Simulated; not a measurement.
# Cs2PdCl4, PBE: a self-consistent calculation at fixed positions

Program: an electronic-structure code (development build), plane waves with its own PAW datasets. The cell matches entry 1532216 of the Crystallography Open Database, at 1.018 times its volume per atom.

## Input

Lengths are in Å, energies in eV and positions fractional. Keys for the starting density, mixing and convergence are left out.

```yaml
crystal:
  lattice:
    - [7.460799, 0.0, 0.0]
    - [0.0, 7.460799, 0.0]
    - [0.0, 0.0, 4.707593]
  atoms:
    - { symbol: Cs, position: [0.0, 0.5, 0.5] }
    - { symbol: Cs, position: [0.5, 0.0, 0.5] }
    - { symbol: Pd, position: [0.0, 0.0, 0.0] }
    - { symbol: Cl, position: [0.221, 0.221, 0.0] }
    - { symbol: Cl, position: [0.779, 0.221, 0.0] }
    - { symbol: Cl, position: [0.779, 0.779, 0.0] }
    - { symbol: Cl, position: [0.221, 0.779, 0.0] }
kpoints:
  mp_grid: { grid: [3, 3, 4], shift: [0.5, 0.5, 0.5] }
magnetization:
  spin_polarized: false
scf:
  occupations: { method: fermi_dirac, width: 0.0536 }
  lower_state_search: "off"
hamiltonian:
  pseudopotentials: { kind: paw }
  xc: pbe
basis:
  ecutwfc: 420
```

## Result

- Free energy: -22642.3632 eV per cell, -3234.6233 eV per atom (its zero depends on the PAW datasets)
- Energy extrapolated to zero smearing: -22642.3632 eV per cell
- Valence electrons: 64
- k-points at the start of the run: 6
- Spin: not polarised

Electrons near each atom are the smooth valence density's integral over a sphere (radii in Å: Cs 1.40, Pd 1.40, Cl 1.28). The spheres may overlap, only waves up to 11 Å⁻¹ are summed, and the values aren't ionic charges.

| Atom | Electrons |
|---|---|
| Cs 1 | 6.69 |
| Cs 2 | 6.69 |
| Pd 3 | 17.34 |
| Cl 4 | 6.23 |
| Cl 5 | 6.23 |
| Cl 6 | 6.23 |
| Cl 7 | 6.23 |

Long-wave Fourier components of the smooth valence density, as its integral over the cell times exp(-iG·r), in electrons:

| h k l | d, Å | Re | Im |
|---|---|---|---|
| 0 1 0 | 7.461 | 21.2 | 0.00 |
| 1 0 0 | 7.461 | 21.2 | 0.00 |
| 1 1 0 | 5.276 | 3.97 | 0.00 |
| 1 -1 0 | 5.276 | 3.97 | 0.00 |
| 0 0 1 | 4.708 | 25.3 | 0.00 |
| 0 1 1 | 3.981 | 17.2 | 0.00 |
| 0 1 -1 | 3.981 | 17.2 | 0.00 |
| 1 0 1 | 3.981 | 17.2 | 0.00 |
| 1 0 -1 | 3.981 | 17.2 | 0.00 |
| 0 2 0 | 3.730 | 4.98 | 0.00 |
| 2 0 0 | 3.730 | 4.98 | 0.00 |
| 1 1 1 | 3.513 | 21.3 | 0.00 |
| 1 1 -1 | 3.513 | 21.3 | 0.00 |
| 1 -1 1 | 3.513 | 21.3 | 0.00 |

This state isn't known to be the ground state.
